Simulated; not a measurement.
# Y4Hg3, a composed functional: a self-consistent calculation at fixed positions

Program: an electronic-structure code (development build), plane waves with its own PAW datasets. The cell is a crystal's, with a point defect. It was generated, and needn't be a real material.

## Input

Lengths are in Å, energies in eV and positions fractional. Keys for the starting density, mixing and convergence are left out.

```yaml
crystal:
  lattice:
    - [-3.095883, 3.104104, 5.871577]
    - [3.10119, -3.304518, 5.974438]
    - [2.962741, 3.068516, -0.048777]
  atoms:
    - { symbol: "Y", position: [0.99541, 0.018224, 0.068314] }
    - { symbol: "Y", position: [0.046, 0.48754, 0.480844] }
    - { symbol: "Y", position: [0.502258, 0.970152, 0.566002] }
    - { symbol: "Y", position: [0.494503, 0.485274, 0.124624] }
    - { symbol: Hg, position: [0.283217, 0.289345, 0.99219] }
    - { symbol: Hg, position: [0.242812, 0.7143, 0.553087] }
    - { symbol: Hg, position: [0.774506, 0.1849, 0.484974] }
kpoints:
  mp_grid: { grid: [2, 2, 3], shift: [0, 0, 0] }
magnetization:
  spin_polarized: false
scf:
  occupations: { method: fermi_dirac }
hamiltonian:
  pseudopotentials: { kind: paw }
  xc: { preset: r2scan0, exx: 0.392 }
basis:
  ecutwfc: 500
```

## Result

The hybrid ran on the mesh above. Its free energy and density were then corrected to a 3×3×4 mesh, by adding the change that an r2SCAN run showed between the two meshes.

- Free energy: -56905.4001 eV per cell, -8129.3429 eV per atom (its zero depends on the PAW datasets)
- Valence electrons: 104
- k-points at the start of the run: 8
- Spin: not polarised

Electrons near each atom are the smooth valence density's integral over a sphere (radii in Å: Y 1.40, Hg 1.40). The spheres may overlap, only waves up to 11 Å⁻¹ are summed, and the values aren't ionic charges.

| Atom | Electrons |
|---|---|
| Y 1 | 8.77 |
| Y 2 | 8.81 |
| Y 3 | 8.60 |
| Y 4 | 8.86 |
| Hg 5 | 18.93 |
| Hg 6 | 18.89 |
| Hg 7 | 18.87 |

Long-wave Fourier components of the smooth valence density, as its integral over the cell times exp(-iG·r), in electrons:

| h k l | d, Å | Re | Im |
|---|---|---|---|
| 0 1 0 | 7.199 | -1.45 | -17.7 |
| 1 0 0 | 7.040 | -0.54 | -20.7 |
| 1 1 0 | 5.921 | 18.5 | 17.6 |
| 1 -1 0 | 4.454 | -12.6 | 16.9 |
| 0 0 1 | 4.262 | -16.9 | -1.63 |
| 0 1 -1 | 3.735 | 2.02 | -19.3 |
| 1 0 1 | 3.668 | 1.54 | -14.5 |
| 1 2 0 | 3.640 | 11.8 | 6.72 |
| 1 0 -1 | 3.624 | -11.3 | -11.4 |
| 0 1 1 | 3.603 | -10.8 | -12.3 |
| 0 2 0 | 3.600 | -11.3 | -6.95 |
| 2 1 0 | 3.578 | 12.6 | 14.4 |
| 2 0 0 | 3.520 | -17.3 | 6.07 |
| 1 1 -1 | 3.497 | -17.7 | 4.77 |

This state isn't known to be the ground state.
